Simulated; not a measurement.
# AuTi2, PBE with spin-orbit coupling: a self-consistent calculation at fixed positions

Program: an electronic-structure code (development build), plane waves with its own PAW datasets. The cell is a known structure type with other elements put in, at an estimated volume. It was generated, and needn't be a real material.

## Input

Lengths are in Å, energies in eV and positions fractional. Keys for the starting density, mixing and convergence are left out.

```yaml
crystal:
  lattice:
    - [0.0, 2.94707528, 2.94707528]
    - [2.94707528, 0.0, 2.94707528]
    - [2.94707528, 2.94707528, 0.0]
  atoms:
    - { symbol: Au, position: [0.0, 0.0, 0.0] }
    - { symbol: Ti, position: [0.25, 0.25, 0.25], spin: 1, spin_axis: [0.70711, 0.70711, 0.0] }
    - { symbol: Ti, position: [0.75, 0.75, 0.75], spin: -1, spin_axis: [0.70711, 0.70711, 0.0] }
kpoints:
  mp_grid: { grid: [5, 5, 5], shift: [0.0, 0.0, 0.0] }
magnetization:
  noncollinear: true
  spin_orbit: true
scf:
  occupations: { method: fermi_dirac }
hamiltonian:
  pseudopotentials: { kind: paw_fr }
  xc: pbe
basis:
  ecutwfc: 420
```

## Result

- Free energy: -18185.5571 eV per cell, -6061.8524 eV per atom (its zero depends on the PAW datasets)
- Energy extrapolated to zero smearing: -18185.4852 eV per cell
- Valence electrons: 43
- k-points at the start of the run: 45
- Spin: spinor wavefunctions, with every site's spin moment under 0.01 μB

Electrons near each atom are the smooth valence density's integral over a sphere (radii in Å: Au 1.40, Ti 1.40). The spheres may overlap, only waves up to 11 Å⁻¹ are summed, and the values aren't ionic charges.

| Atom | Electrons |
|---|---|
| Au 1 | 18.45 |
| Ti 2 | 11.18 |
| Ti 3 | 11.18 |

Long-wave Fourier components of the smooth valence density, as its integral over the cell times exp(-iG·r), in electrons:

| h k l | d, Å | Re | Im |
|---|---|---|---|
| 0 0 1 | 3.403 | 12.9 | 0.00 |
| 0 1 0 | 3.403 | 12.9 | 0.00 |
| 1 0 0 | 3.403 | 12.9 | 0.00 |
| 1 1 1 | 3.403 | 12.9 | 0.00 |
| 0 1 1 | 2.947 | -2.90 | 0.00 |
| 1 0 1 | 2.947 | -2.90 | 0.00 |
| 1 1 0 | 2.947 | -2.90 | 0.00 |
| 0 1 -1 | 2.084 | 17.6 | 0.00 |
| 1 0 -1 | 2.084 | 17.6 | 0.00 |
| 1 1 2 | 2.084 | 17.6 | 0.00 |
| 1 2 1 | 2.084 | 17.6 | 0.00 |
| 1 -1 0 | 2.084 | 17.6 | 0.00 |
| 2 1 1 | 2.084 | 17.6 | 0.00 |
| 0 1 2 | 1.777 | 5.44 | 0.00 |

This state isn't known to be the ground state.
